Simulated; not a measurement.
# C4B2N2, PBE: a self-consistent calculation at fixed positions

Program: an electronic-structure code (development build), plane waves with its own PAW datasets. The cell is a slab in vacuum. It was generated, and needn't be a real material.

## Input

Lengths are in Å, energies in eV and positions fractional. Keys for the starting density, mixing and convergence are left out.

```yaml
crystal:
  lattice:
    - [3.585139, 0.0, 0.0]
    - [-0.151922, 3.596147, 0.0]
    - [0.0, 0.0, 12.713998]
  atoms:
    - { symbol: C, position: [0.275205, 0.477051, 0.034029] }
    - { symbol: C, position: [0.71262, 0.487842, 0.175844] }
    - { symbol: B, position: [0.748227, 0.034703, 0.037391] }
    - { symbol: B, position: [0.256553, 0.96895, 0.176712] }
    - { symbol: "N", position: [0.987972, 0.719561, 0.250981] }
    - { symbol: "N", position: [0.9898, 0.219062, 0.091709] }
    - { symbol: C, position: [0.492428, 0.275434, 0.2425] }
    - { symbol: C, position: [0.494544, 0.717358, 0.10041] }
kpoints:
  mp_grid: { grid: [5, 5, 1], shift: [0.0, 0.5, 0.0] }
magnetization:
  spin_polarized: false
scf:
  occupations: { method: fermi_dirac }
  lower_state_search: "off"
hamiltonian:
  pseudopotentials: { kind: paw }
  xc: pbe
basis:
  ecutwfc: 420
```

## Result

- Free energy: -2072.2265 eV per cell, -259.0283 eV per atom (its zero depends on the PAW datasets)
- Energy extrapolated to zero smearing: -2072.1716 eV per cell
- Valence electrons: 32
- k-points at the start of the run: 13
- Spin: not polarised

Electrons near each atom are the smooth valence density's integral over a sphere (radii in Å: C 1.06, B 1.15, N 1.02). The spheres may overlap, only waves up to 11 Å⁻¹ are summed, and the values aren't ionic charges.

| Atom | Electrons |
|---|---|
| C 1 | 4.03 |
| C 2 | 4.58 |
| B 3 | 3.84 |
| B 4 | 3.80 |
| N 5 | 4.75 |
| N 6 | 5.45 |
| C 7 | 4.02 |
| C 8 | 4.72 |

Long-wave Fourier components of the smooth valence density, as the integral over the cell of the density times exp(-iG·r), in electrons:

| h k l | d, Å | Re | Im |
|---|---|---|---|
| 0 0 1 | 12.714 | 16.8 | -21.1 |
| 0 0 2 | 6.357 | -3.32 | -14.9 |
| 0 0 3 | 4.238 | -2.79 | -2.01 |
| 0 1 0 | 3.596 | -3.00 | -0.51 |
| 1 0 0 | 3.582 | 0.82 | 0.05 |
| 0 1 1 | 3.460 | -0.74 | 0.30 |
| 0 1 -1 | 3.460 | -1.94 | -3.65 |
| 1 0 1 | 3.448 | 0.75 | -1.31 |
| 1 0 -1 | 3.448 | -0.91 | 0.23 |
| 0 0 4 | 3.179 | 2.70 | -2.96 |
| 0 1 2 | 3.130 | -0.57 | -1.43 |
| 0 1 -2 | 3.130 | 1.90 | -3.09 |
| 1 0 2 | 3.121 | 0.11 | -1.27 |
| 1 0 -2 | 3.121 | -1.00 | -1.69 |

This state isn't known to be the ground state.
